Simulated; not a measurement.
# Ir4Th2, RPBE: a self-consistent calculation at fixed positions

Program: an electronic-structure code (development build), plane waves with its own PAW datasets. The cell matches entry 1539213 of the Crystallography Open Database, at 1.027 times its volume per atom.

## Input

Lengths are in Å, energies in eV and positions fractional. Keys for the starting density, mixing and convergence are left out.

```yaml
crystal:
  lattice:
    - [0.0, 3.8647575, 3.8647575]
    - [3.8647575, 0.0, 3.8647575]
    - [3.8647575, 3.8647575, 0.0]
  atoms:
    - { symbol: Ir, position: [0.625, 0.625, 0.625] }
    - { symbol: Ir, position: [0.125, 0.625, 0.625] }
    - { symbol: Ir, position: [0.625, 0.625, 0.125] }
    - { symbol: Ir, position: [0.625, 0.125, 0.625] }
    - { symbol: Th, position: [0.0, 0.0, 0.0] }
    - { symbol: Th, position: [0.25, 0.25, 0.25] }
kpoints:
  mp_grid: { grid: [4, 4, 4], shift: [0.0, 0.0, 0.0] }
magnetization:
  spin_polarized: false
scf:
  occupations: { method: fermi_dirac }
  lower_state_search: "off"
hamiltonian:
  pseudopotentials: { kind: paw }
  xc: rpbe
basis:
  ecutwfc: 420
```

## Result

- Free energy: -74303.5454 eV per cell, -12383.9242 eV per atom (its zero depends on the PAW datasets)
- Energy extrapolated to zero smearing: -74303.4447 eV per cell
- Valence electrons: 92
- k-points at the start of the run: 8
- Spin: not polarised

Electrons near each atom are the smooth valence density's integral over a sphere (radii in Å: Ir 1.40, Th 1.40). The spheres may overlap, only waves up to 11 Å⁻¹ are summed, and the values aren't ionic charges.

| Atom | Electrons |
|---|---|
| Ir 1 | 16.07 |
| Ir 2 | 16.07 |
| Ir 3 | 16.07 |
| Ir 4 | 16.07 |
| Th 5 | 8.67 |
| Th 6 | 8.67 |

Long-wave Fourier components of the smooth valence density, as its integral over the cell times exp(-iG·r), in electrons:

| h k l | d, Å | Re | Im |
|---|---|---|---|
| 0 0 1 | 4.463 | -11.7 | 11.7 |
| 0 1 0 | 4.463 | -11.7 | 11.7 |
| 1 0 0 | 4.463 | -11.7 | 11.7 |
| 1 1 1 | 4.463 | -11.7 | -11.7 |
| 0 1 -1 | 2.733 | 6.01 | 0.00 |
| 1 0 -1 | 2.733 | 6.01 | 0.00 |
| 1 1 2 | 2.733 | 6.01 | 0.00 |
| 1 2 1 | 2.733 | 6.01 | 0.00 |
| 1 -1 0 | 2.733 | 6.01 | 0.00 |
| 2 1 1 | 2.733 | 6.01 | 0.00 |
| 0 1 2 | 2.330 | 12.3 | 12.3 |
| 0 2 1 | 2.330 | 12.3 | 12.3 |
| 1 0 2 | 2.330 | 12.3 | 12.3 |
| 1 1 -1 | 2.330 | 12.3 | -12.3 |

This state isn't known to be the ground state.
